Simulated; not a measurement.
# CaZn, a composed functional: a self-consistent calculation at fixed positions

Program: an electronic-structure code (development build), plane waves with its own PAW datasets. The cell is a known structure type with other elements put in, then strained and with its atoms displaced. It was generated, and needn't be a real material.

## Input

Lengths are in Å, energies in eV and positions fractional. Keys for the starting density, mixing and convergence are left out.

```yaml
crystal:
  lattice:
    - [3.767069, -0.003116, 0.002075]
    - [-0.003116, 3.758453, 0.030887]
    - [0.002075, 0.030887, 3.765624]
  atoms:
    - { symbol: Ca, position: [0.487216, 0.483422, 0.478194] }
    - { symbol: Zn, position: [0.010018, 0.001964, 0.009542] }
kpoints:
  mp_grid: { grid: [5, 5, 5], shift: [0.0, 0.0, 0.0] }
magnetization:
  spin_polarized: false
scf:
  occupations: { method: tetrahedron }
  lower_state_search: "off"
hamiltonian:
  pseudopotentials: { kind: paw }
  xc:
    exchange: { pbe: { weight: 1.0, kappa: 0.702, mu: 0.2272 } }
    correlation: pbesol
basis:
  ecutwfc: 420
```

## Result

- Free energy: -5147.8389 eV per cell, -2573.9194 eV per atom (its zero depends on the PAW datasets)
- Valence electrons: 22
- k-points at the start of the run: 63
- Spin: not polarised

Electrons near each atom are the smooth valence density's integral over a sphere (radii in Å: Ca 1.40, Zn 1.40). The spheres may overlap, only waves up to 11 Å⁻¹ are summed, and the values aren't ionic charges.

| Atom | Electrons |
|---|---|
| Ca 1 | 8.42 |
| Zn 2 | 11.07 |

Long-wave Fourier components of the smooth valence density, as its integral over the cell times exp(-iG·r), in electrons:

| h k l | d, Å | Re | Im |
|---|---|---|---|
| 1 0 0 | 3.767 | 2.87 | -1.13 |
| 0 0 1 | 3.765 | 2.92 | -1.48 |
| 0 1 0 | 3.758 | 2.91 | -0.81 |
| 0 1 1 | 2.682 | 12.7 | 0.63 |
| 1 0 1 | 2.665 | 12.7 | 0.11 |
| 1 -1 0 | 2.663 | 12.8 | -0.52 |
| 1 0 -1 | 2.662 | 12.8 | -0.31 |
| 1 1 0 | 2.658 | 12.7 | 0.33 |
| 0 1 -1 | 2.638 | 12.8 | 0.21 |
| 1 -1 -1 | 2.185 | 2.73 | 0.72 |
| 1 1 1 | 2.184 | 2.82 | -2.22 |
| 1 -1 1 | 2.163 | 2.66 | -1.20 |
| 1 1 -1 | 2.159 | 2.68 | -0.30 |
| 2 0 0 | 1.883 | 9.24 | -0.24 |

This state isn't known to be the ground state.
